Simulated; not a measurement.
# ZnB15P16, r2SCAN: a self-consistent calculation at fixed positions

Program: an electronic-structure code (development build), plane waves with its own PAW datasets. The cell is a crystal's, with a point defect. It was generated, and needn't be a real material.

## Input

Lengths are in Å, energies in eV and positions fractional. Keys for the starting density, mixing and convergence are left out.

```yaml
crystal:
  lattice:
    - [-4.53165953, 4.53165953, 4.53165953]
    - [4.53165953, -4.53165953, 4.53165953]
    - [4.53165953, 4.53165953, -4.53165953]
  atoms:
    - { symbol: Zn, position: [0.0, 0.0, 0.0] }
    - { symbol: B, position: [0.0, 0.25, 0.75] }
    - { symbol: B, position: [0.0, 0.5, 0.5] }
    - { symbol: B, position: [0.0, 0.75, 0.25] }
    - { symbol: B, position: [0.25, 0.0, 0.75] }
    - { symbol: B, position: [0.25, 0.25, 0.5] }
    - { symbol: B, position: [0.25, 0.5, 0.25] }
    - { symbol: B, position: [0.25, 0.75, 0.0] }
    - { symbol: B, position: [0.5, 0.0, 0.5] }
    - { symbol: B, position: [0.5, 0.25, 0.25] }
    - { symbol: B, position: [0.5, 0.5, 0.0] }
    - { symbol: B, position: [0.5, 0.75, 0.75] }
    - { symbol: B, position: [0.75, 0.0, 0.25] }
    - { symbol: B, position: [0.75, 0.25, 0.0] }
    - { symbol: B, position: [0.75, 0.5, 0.75] }
    - { symbol: B, position: [0.75, 0.75, 0.5] }
    - { symbol: P, position: [0.259282976, 0.259282976, 0.259282976], spin: 0.25 }
    - { symbol: P, position: [0.25, 0.5, 0.0] }
    - { symbol: P, position: [0.25, 0.75, 0.75] }
    - { symbol: P, position: [0.25, 0.0, 0.5] }
    - { symbol: P, position: [0.5, 0.25, 0.0] }
    - { symbol: P, position: [0.5, 0.5, 0.75] }
    - { symbol: P, position: [0.5, 0.75, 0.5] }
    - { symbol: P, position: [0.5, 0.0, 0.25] }
    - { symbol: P, position: [0.75, 0.25, 0.75] }
    - { symbol: P, position: [0.75, 0.5, 0.5] }
    - { symbol: P, position: [0.75, 0.75, 0.25] }
    - { symbol: P, position: [0.740717024, 0.0, 0.0], spin: 0.25 }
    - { symbol: P, position: [0.0, 0.25, 0.5] }
    - { symbol: P, position: [0.0, 0.5, 0.25] }
    - { symbol: P, position: [0.0, 0.740717024, 0.0], spin: 0.25 }
    - { symbol: P, position: [0.0, 0.0, 0.740717024], spin: 0.25 }
kpoints:
  mp_grid: { grid: [3, 3, 3], shift: [0.0, 0.0, 0.0] }
magnetization:
  spin_polarized: true
scf:
  occupations: { method: fermi_dirac }
hamiltonian:
  pseudopotentials: { kind: paw }
  xc: r2scan
basis:
  ecutwfc: 500
```

## Result

- Free energy: -17832.3658 eV per cell, -557.2614 eV per atom (its zero depends on the PAW datasets)
- Energy extrapolated to zero smearing: -17832.3465 eV per cell
- Valence electrons: 137
- k-points at the start of the run: 4
- Spin: collinear, with every site's spin moment under 0.01 μB

Electrons near each atom are the smooth valence density's integral over a sphere (radii in Å: Zn 1.40, B 1.15, P 1.39). The spheres may overlap, only waves up to 11 Å⁻¹ are summed, and the values aren't ionic charges.

| Atom | Electrons |
|---|---|
| Zn 1 | 13.00 |
| B 2 | 3.33 |
| B 3 | 3.31 |
| B 4 | 3.33 |
| B 5 | 3.33 |
| B 6 | 3.33 |
| B 7 | 3.33 |
| B 8 | 3.33 |
| B 9 | 3.31 |
| B 10 | 3.33 |
| B 11 | 3.31 |
| B 12 | 3.33 |
| B 13 | 3.33 |
| B 14 | 3.33 |
| B 15 | 3.33 |
| B 16 | 3.33 |
| P 17 | 5.44 |
| P 18 | 5.23 |
| P 19 | 5.23 |
| P 20 | 5.23 |
| P 21 | 5.23 |
| P 22 | 5.23 |
| P 23 | 5.23 |
| P 24 | 5.23 |
| P 25 | 5.23 |
| P 26 | 5.23 |
| P 27 | 5.23 |
| P 28 | 5.44 |
| P 29 | 5.23 |
| P 30 | 5.23 |
| P 31 | 5.44 |
| P 32 | 5.44 |

Long-wave Fourier components of the smooth valence density, as its integral over the cell times exp(-iG·r), in electrons:

| h k l | d, Å | Re | Im |
|---|---|---|---|
| 0 1 -1 | 6.409 | 8.03 | 0.00 |
| 1 0 0 | 6.409 | 8.03 | 0.00 |
| 0 0 1 | 6.409 | 8.03 | 0.00 |
| 0 1 0 | 6.409 | 8.03 | 0.00 |
| 1 0 -1 | 6.409 | 8.03 | 0.00 |
| 1 -1 0 | 6.409 | 8.03 | 0.00 |
| 1 1 -1 | 4.532 | 7.27 | 0.00 |
| 1 -1 1 | 4.532 | 7.27 | 0.00 |
| 1 -1 -1 | 4.532 | 7.27 | 0.00 |
| 0 1 1 | 3.700 | 7.31 | 0.36 |
| 0 1 -2 | 3.700 | 7.31 | 0.36 |
| 0 2 -1 | 3.700 | 7.31 | -0.36 |
| 1 0 1 | 3.700 | 7.31 | 0.36 |
| 1 1 0 | 3.700 | 7.31 | 0.36 |

This state isn't known to be the ground state.
